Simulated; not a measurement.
# Pd4Sb4Fe4, PBE: a self-consistent calculation at fixed positions

Program: an electronic-structure code (development build), plane waves with its own PAW datasets. The cell is a known structure type with other elements put in, at an estimated volume. It was generated, and needn't be a real material.

## Input

Lengths are in Å, energies in eV and positions fractional. Keys for the starting density, mixing and convergence are left out.

```yaml
crystal:
  lattice:
    - [6.371567, 0.0, 0.0]
    - [0.0, 6.371567, 0.0]
    - [0.0, 0.0, 6.371567]
  atoms:
    - { symbol: Pd, position: [0.0, 0.0, 0.0] }
    - { symbol: Pd, position: [0.5, 0.0, 0.5] }
    - { symbol: Pd, position: [0.5, 0.5, 0.0] }
    - { symbol: Pd, position: [0.0, 0.5, 0.5] }
    - { symbol: Sb, position: [0.374, 0.374, 0.374] }
    - { symbol: Sb, position: [0.126, 0.626, 0.874] }
    - { symbol: Sb, position: [0.874, 0.126, 0.626] }
    - { symbol: Sb, position: [0.626, 0.874, 0.126] }
    - { symbol: Fe, position: [0.62, 0.62, 0.62] }
    - { symbol: Fe, position: [0.88, 0.38, 0.12] }
    - { symbol: Fe, position: [0.12, 0.88, 0.38] }
    - { symbol: Fe, position: [0.38, 0.12, 0.88] }
kpoints:
  mp_grid: { grid: [3, 3, 3], shift: [0.5, 0.5, 0.5] }
magnetization:
  spin_polarized: false
scf:
  occupations: { method: fermi_dirac }
  lower_state_search: "off"
hamiltonian:
  pseudopotentials: { kind: paw }
  xc: pbe
basis:
  ecutwfc: 420
```

## Result

- Free energy: -71742.4293 eV per cell, -5978.5358 eV per atom (its zero depends on the PAW datasets)
- Energy extrapolated to zero smearing: -71741.9049 eV per cell
- Valence electrons: 196
- k-points at the start of the run: 4
- Spin: not polarised

Electrons near each atom are the smooth valence density's integral over a sphere (radii in Å: Pd 1.40, Sb 1.40, Fe 1.40). The spheres may overlap, only waves up to 11 Å⁻¹ are summed, and the values aren't ionic charges.

| Atom | Electrons |
|---|---|
| Pd 1 | 17.40 |
| Pd 2 | 17.40 |
| Pd 3 | 17.40 |
| Pd 4 | 17.40 |
| Sb 5 | 13.04 |
| Sb 6 | 13.04 |
| Sb 7 | 13.04 |
| Sb 8 | 13.04 |
| Fe 9 | 15.16 |
| Fe 10 | 15.16 |
| Fe 11 | 15.16 |
| Fe 12 | 15.16 |

Long-wave Fourier components of the smooth valence density, as its integral over the cell times exp(-iG·r), in electrons:

| h k l | d, Å | Re | Im |
|---|---|---|---|
| 0 1 1 | 4.505 | 0.00 | -4.14 |
| 0 1 -1 | 4.505 | 0.00 | -4.14 |
| 1 0 1 | 4.505 | 0.00 | -4.14 |
| 1 0 -1 | 4.505 | 0.00 | 4.14 |
| 1 1 0 | 4.505 | 0.00 | -4.14 |
| 1 -1 0 | 4.505 | 0.00 | -4.14 |
| 1 1 1 | 3.679 | 19.5 | -1.35 |
| 1 1 -1 | 3.679 | 19.5 | 1.35 |
| 1 -1 1 | 3.679 | 19.5 | 1.35 |
| 1 -1 -1 | 3.679 | 19.5 | -1.35 |
| 0 0 2 | 3.186 | 51.4 | 0.00 |
| 0 2 0 | 3.186 | 51.4 | 0.00 |
| 2 0 0 | 3.186 | 51.4 | 0.00 |
| 0 1 2 | 2.849 | 0.00 | 8.53 |

This state isn't known to be the ground state.
